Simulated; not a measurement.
# Mo2Br4, revPBE: a self-consistent calculation at fixed positions

Program: an electronic-structure code (development build), plane waves with its own PAW datasets. The cell is a known structure type with other elements put in, at an estimated volume. It was generated, and needn't be a real material.

## Input

Lengths are in Å, energies in eV and positions fractional. Keys for the starting density, mixing and convergence are left out.

```yaml
crystal:
  lattice:
    - [-3.186133, 3.186133, 2.725508]
    - [3.186133, -3.186133, 2.725508]
    - [3.186133, 3.186133, -2.725508]
  atoms:
    - { symbol: Mo, position: [0.25, 0.25, 0.0] }
    - { symbol: Mo, position: [0.75, 0.75, 0.0] }
    - { symbol: Br, position: [0.6529, 0.1529, 0.8058] }
    - { symbol: Br, position: [0.1529, 0.3471, 0.5] }
    - { symbol: Br, position: [0.3471, 0.8471, 0.1942] }
    - { symbol: Br, position: [0.8471, 0.6529, 0.5] }
kpoints:
  mp_grid: { grid: [4, 4, 4], shift: [0.0, 0.0, 0.0] }
magnetization:
  spin_polarized: false
scf:
  occupations: { method: fermi_dirac }
  lower_state_search: "off"
hamiltonian:
  pseudopotentials: { kind: paw }
  xc: revpbe
basis:
  ecutwfc: 420
```

## Result

- Free energy: -21068.4792 eV per cell, -3511.4132 eV per atom (its zero depends on the PAW datasets)
- Energy extrapolated to zero smearing: -21068.3722 eV per cell
- Valence electrons: 56
- k-points at the start of the run: 13
- Spin: not polarised

Electrons near each atom are the smooth valence density's integral over a sphere (radii in Å: Mo 1.40, Br 1.40). The spheres may overlap, only waves up to 11 Å⁻¹ are summed, and the values aren't ionic charges.

| Atom | Electrons |
|---|---|
| Mo 1 | 12.59 |
| Mo 2 | 12.59 |
| Br 3 | 6.23 |
| Br 4 | 6.23 |
| Br 5 | 6.23 |
| Br 6 | 6.23 |

Long-wave Fourier components of the smooth valence density, as its integral over the cell times exp(-iG·r), in electrons:

| h k l | d, Å | Re | Im |
|---|---|---|---|
| 0 0 1 | 4.506 | 14.9 | 0.00 |
| 1 -1 0 | 4.506 | 14.9 | 0.00 |
| 1 -1 1 | 3.186 | 12.1 | 0.00 |
| 1 -1 -1 | 3.186 | 12.1 | 0.00 |
| 1 1 -1 | 2.725 | -4.46 | 0.00 |
| 0 1 1 | 2.526 | 5.91 | 0.00 |
| 0 1 -2 | 2.526 | -5.91 | 0.00 |
| 1 0 1 | 2.526 | -5.91 | 0.00 |
| 1 0 -2 | 2.526 | 5.91 | 0.00 |
| 1 -2 0 | 2.526 | -5.91 | 0.00 |
| 1 -2 1 | 2.526 | 5.91 | 0.00 |
| 2 -1 0 | 2.526 | 5.91 | 0.00 |
| 2 -1 -1 | 2.526 | -5.91 | 0.00 |
| 0 2 -1 | 2.332 | -13.1 | 0.00 |

This state isn't known to be the ground state.
